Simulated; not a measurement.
# V, PBE: a self-consistent calculation at fixed positions

Program: an electronic-structure code (development build), plane waves with its own PAW datasets. The cell is a known structure type with other elements put in, then strained and with its atoms displaced. It was generated, and needn't be a real material.

## Input

Lengths are in Å, energies in eV and positions fractional. Keys for the starting density, mixing and convergence are left out.

```yaml
crystal:
  lattice:
    - [-1.477447, 1.438, 1.48596]
    - [1.471058, -1.481025, 1.522596]
    - [1.532871, 1.536449, -1.528985]
  atoms:
    - { symbol: V, position: [0.987171, 0.019556, 0.995021] }
kpoints:
  mp_grid: { grid: [8, 8, 8], shift: [0.0, 0.5, 0.5] }
magnetization:
  spin_polarized: false
scf:
  occupations: { method: gaussian, width: 0.0377 }
  lower_state_search: "off"
hamiltonian:
  pseudopotentials: { kind: paw }
  xc: pbe
basis:
  ecutwfc: 420
```

## Result

- Free energy: -2912.4068 eV per cell, -2912.4068 eV per atom (its zero depends on the PAW datasets)
- Energy extrapolated to zero smearing: -2912.4060 eV per cell
- Valence electrons: 13
- k-points at the start of the run: 256
- Spin: not polarised

Electrons near each atom are the smooth valence density's integral over a sphere (radii in Å: V 1.40). The spheres may overlap, only waves up to 11 Å⁻¹ are summed, and the values aren't ionic charges.

| Atom | Electrons |
|---|---|
| V 1 | 12.51 |

Long-wave Fourier components of the smooth valence density, as its integral over the cell times exp(-iG·r), in electrons:

| h k l | d, Å | Re | Im |
|---|---|---|---|
| 0 0 1 | 2.152 | 6.15 | 0.19 |
| 0 1 -1 | 2.145 | 6.06 | -0.94 |
| 1 0 -1 | 2.128 | 6.06 | 0.30 |
| 0 1 0 | 2.121 | 6.01 | -0.74 |
| 1 0 0 | 2.084 | 5.91 | 0.48 |
| 1 -1 0 | 2.074 | 5.77 | 1.19 |
| 1 1 -1 | 1.504 | 3.74 | -0.28 |
| 1 -1 -1 | 1.501 | 3.69 | 0.64 |
| 1 -1 1 | 1.486 | 3.57 | 0.85 |
| 1 0 -2 | 1.247 | 2.51 | 0.05 |
| 1 1 -2 | 1.246 | 2.49 | -0.26 |
| 0 1 -2 | 1.246 | 2.47 | -0.46 |
| 0 1 1 | 1.232 | 2.43 | -0.22 |
| 0 2 -1 | 1.228 | 2.33 | -0.66 |

This state isn't known to be the ground state.
